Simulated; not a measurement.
# HS4Cr2, PBE +U: a self-consistent calculation at fixed positions

Program: an electronic-structure code (development build), plane waves with its own PAW datasets. The cell is a known structure type with other elements put in, then strained and with its atoms displaced. It was generated, and needn't be a real material.

## Input

Lengths are in Å, energies in eV and positions fractional. Keys for the starting density, mixing and convergence are left out.

```yaml
crystal:
  lattice:
    - [-0.023206, 3.147604, -0.043436]
    - [3.675292, -1.668389, 5.1987]
    - [2.785311, 0.048235, -5.147211]
  atoms:
    - { symbol: H, position: [0.020736, 0.992945, 0.990802] }
    - { symbol: S, position: [0.369549, 0.722921, 0.021943] }
    - { symbol: S, position: [0.632585, 0.281038, 0.976117] }
    - { symbol: S, position: [0.115828, 0.203166, 0.4392] }
    - { symbol: S, position: [0.892256, 0.790338, 0.556124] }
    - { symbol: Cr, position: [0.253705, 0.513253, 0.311423] }
    - { symbol: Cr, position: [0.731681, 0.476243, 0.686086] }
kpoints:
  mp_grid: { grid: [6, 3, 4], shift: [0.5, 0.5, 0.5] }
magnetization:
  spin_polarized: true
  magnetic_field: -154.41
scf:
  occupations: { method: fermi_dirac, width: 0.0624 }
hamiltonian:
  pseudopotentials: { kind: paw }
  xc: pbe
  hubbard:
    projectors: all-electron-ortho-atomic
    sites: [{ species: Cr, l: d, u_eff: 4.86 }]
basis:
  ecutwfc: 420
```

## Result

- Free energy: -10373.5784 eV per cell, -1481.9398 eV per atom (its zero depends on the PAW datasets)
- Energy extrapolated to zero smearing: -10373.5642 eV per cell
- Valence electrons: 53
- k-points at the start of the run: 36
- Spin: collinear
- Total spin moment of the cell: about -5.2 μB

Electrons near each atom are the smooth valence density's integral over a sphere (radii in Å: H 0.66, S 1.32, Cr 1.40). The spheres may overlap, only waves up to 11 Å⁻¹ are summed, and the values aren't ionic charges. The spin moments are the program's own, from other spheres that don't overlap.

| Atom | Electrons | Spin moment, μB |
|---|---|---|
| H 1 | 0.40 | -0.15 |
| S 2 | 5.22 | 0.41 |
| S 3 | 5.26 | 0.39 |
| S 4 | 5.40 | 0.33 |
| S 5 | 5.37 | 0.34 |
| Cr 6 | 13.58 | -3.01 |
| Cr 7 | 13.58 | -2.97 |

Long-wave Fourier components of the smooth valence density, as its integral over the cell times exp(-iG·r), in electrons:

| h k l | d, Å | Re | Im |
|---|---|---|---|
| 0 1 0 | 5.685 | -22.6 | -0.70 |
| 0 0 1 | 5.247 | -7.86 | -0.09 |
| 0 1 -1 | 5.159 | 5.28 | 0.21 |
| 0 1 1 | 3.212 | 6.44 | 0.33 |
| 0 2 -1 | 3.151 | -1.82 | 0.13 |
| 1 -1 0 | 3.053 | 0.87 | -0.33 |
| 1 0 0 | 3.013 | -0.35 | -0.21 |
| 0 1 -2 | 2.925 | 10.5 | 0.28 |
| 0 2 0 | 2.842 | 9.59 | 1.16 |
| 1 -1 1 | 2.792 | 12.5 | 0.33 |
| 1 0 -1 | 2.751 | 12.6 | 0.68 |
| 0 0 2 | 2.623 | -4.73 | 0.01 |
| 0 2 -2 | 2.579 | -20.7 | -0.67 |
| 1 -2 1 | 2.518 | -9.85 | 0.08 |

This state isn't known to be the ground state.
